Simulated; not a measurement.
# Ir, r2SCAN: a self-consistent calculation at fixed positions

Program: an electronic-structure code (development build), plane waves with its own PAW datasets. The system is an isolated atom, molecule or cluster in a periodic box.

## Input

Lengths are in Å, energies in eV and positions fractional. Keys for the starting density, mixing and convergence are left out.

```yaml
crystal:
  lattice:
    - [10.224653, 0.0, 0.0]
    - [0.0, 9.585073, 0.0]
    - [0.0, 0.0, 9.773375]
  atoms:
    - { symbol: Ir, position: [0.5, 0.5, 0.5], spin: 3.0 }
kpoints:
  mp_grid: { grid: [1, 1, 1], shift: [0.0, 0.0, 0.0] }
magnetization:
  spin_polarized: true
scf:
  occupations: { method: gaussian, width: 0.0467 }
hamiltonian:
  pseudopotentials: { kind: paw }
  xc: r2scan
basis:
  ecutwfc: 500
```

## Result

- Free energy: -11941.6015 eV per cell, -11941.6015 eV per atom (its zero depends on the PAW datasets)
- Energy extrapolated to zero smearing: -11941.6015 eV per cell
- Valence electrons: 17
- k-points at the start of the run: 1 (the crystal's symmetry wasn't imposed)
- Spin: collinear
- Total spin moment of the cell: about 3.0 μB

Electrons near each atom are the smooth valence density's integral over a sphere (radii in Å: Ir 1.40). The spheres may overlap, only waves up to 11 Å⁻¹ are summed, and the values aren't ionic charges. The spin moments are the program's own, from other spheres that don't overlap.

| Atom | Electrons | Spin moment, μB |
|---|---|---|
| Ir 1 | 15.26 | 3.00 |

Long-wave Fourier components of the smooth valence density, as its integral over the cell times exp(-iG·r), in electrons:

| h k l | d, Å | Re | Im |
|---|---|---|---|
| 1 0 0 | 10.225 | -16.1 | 0.00 |
| 0 0 1 | 9.773 | -16.0 | 0.00 |
| 0 1 0 | 9.585 | -16.0 | 0.00 |
| 1 0 1 | 7.065 | 15.3 | 0.00 |
| 1 0 -1 | 7.065 | 15.1 | 0.00 |
| 1 1 0 | 6.993 | 15.3 | 0.00 |
| 1 -1 0 | 6.993 | 15.1 | 0.00 |
| 0 1 1 | 6.843 | 15.2 | 0.00 |
| 0 1 -1 | 6.843 | 15.0 | 0.00 |
| 1 1 1 | 5.687 | -14.6 | 0.00 |
| 1 1 -1 | 5.687 | -14.3 | 0.00 |
| 1 -1 1 | 5.687 | -14.3 | 0.00 |
| 1 -1 -1 | 5.687 | -14.3 | 0.00 |
| 2 0 0 | 5.112 | 13.9 | 0.00 |

This state isn't known to be the ground state.
